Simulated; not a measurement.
# Ru2Sn8Mg2, a composed functional: a self-consistent calculation at fixed positions

Program: an electronic-structure code (development build), plane waves with its own PAW datasets. The cell is strained, with displaced atoms. It was generated, and needn't be a real material.

## Input

Lengths are in Å, energies in eV and positions fractional. Keys for the starting density, mixing and convergence are left out.

```yaml
crystal:
  lattice:
    - [-0.009364, 6.639469, 0.04861]
    - [6.478623, -0.009364, -0.037495]
    - [3.265697, 3.274775, -5.497572]
  atoms:
    - { symbol: Ru, position: [0.244527, 0.2176, 0.52192] }
    - { symbol: Ru, position: [0.757605, 0.757296, 0.507388] }
    - { symbol: Sn, position: [0.736774, 0.518373, 0.261042] }
    - { symbol: Sn, position: [0.508291, 0.006969, 0.289211] }
    - { symbol: Sn, position: [0.028847, 0.221065, 0.273843] }
    - { symbol: Sn, position: [0.193544, 0.683287, 0.280691] }
    - { symbol: Sn, position: [0.781864, 0.281285, 0.758886] }
    - { symbol: Sn, position: [0.013308, 0.809286, 0.719031] }
    - { symbol: Sn, position: [0.485749, 0.991291, 0.719075] }
    - { symbol: Sn, position: [0.281901, 0.489745, 0.736132] }
    - { symbol: Mg, position: [0.000731, 0.984691, 0.994672] }
    - { symbol: Mg, position: [0.497992, 0.47698, 0.009904] }
kpoints:
  mp_grid: { grid: [3, 3, 3], shift: [0.0, 0.0, 0.0] }
magnetization:
  spin_polarized: false
scf:
  occupations: { method: fermi_dirac, width: 0.0142 }
  lower_state_search: "off"
hamiltonian:
  pseudopotentials: { kind: paw }
  xc: { exchange: r2scan, correlation: pbe }
basis:
  ecutwfc: 500
```

## Result

- Free energy: -63939.6054 eV per cell, -5328.3005 eV per atom (its zero depends on the PAW datasets)
- Energy extrapolated to zero smearing: -63939.6049 eV per cell
- Valence electrons: 164
- k-points at the start of the run: 14
- Spin: not polarised

Electrons near each atom are the smooth valence density's integral over a sphere (radii in Å: Ru 1.40, Sn 1.40, Mg 1.40). The spheres may overlap, only waves up to 11 Å⁻¹ are summed, and the values aren't ionic charges.

| Atom | Electrons |
|---|---|
| Ru 1 | 15.49 |
| Ru 2 | 15.23 |
| Sn 3 | 12.38 |
| Sn 4 | 12.43 |
| Sn 5 | 12.44 |
| Sn 6 | 12.35 |
| Sn 7 | 12.39 |
| Sn 8 | 12.57 |
| Sn 9 | 12.41 |
| Sn 10 | 12.37 |
| Mg 11 | 9.28 |
| Mg 12 | 9.19 |

Long-wave Fourier components of the smooth valence density, as its integral over the cell times exp(-iG·r), in electrons:

| h k l | d, Å | Re | Im |
|---|---|---|---|
| 1 0 0 | 5.722 | 4.07 | -3.00 |
| 1 0 1 | 5.648 | 2.20 | 1.09 |
| 0 1 1 | 5.611 | -5.00 | 1.90 |
| 0 1 0 | 5.555 | 2.90 | -0.80 |
| 0 0 1 | 5.502 | -22.3 | 2.51 |
| 1 -1 0 | 4.643 | 10.8 | -4.13 |
| 1 1 1 | 4.630 | 17.3 | 8.04 |
| 1 -1 -1 | 3.581 | -3.53 | -1.16 |
| 1 1 0 | 3.546 | -5.00 | 1.72 |
| 1 1 2 | 3.539 | -3.89 | 4.03 |
| 1 -1 1 | 3.517 | -2.41 | 1.79 |
| 2 0 1 | 3.320 | 13.3 | -1.11 |
| 0 2 1 | 3.239 | 9.49 | 5.18 |
| 1 0 -1 | 3.231 | -2.20 | 3.87 |

This state isn't known to be the ground state.
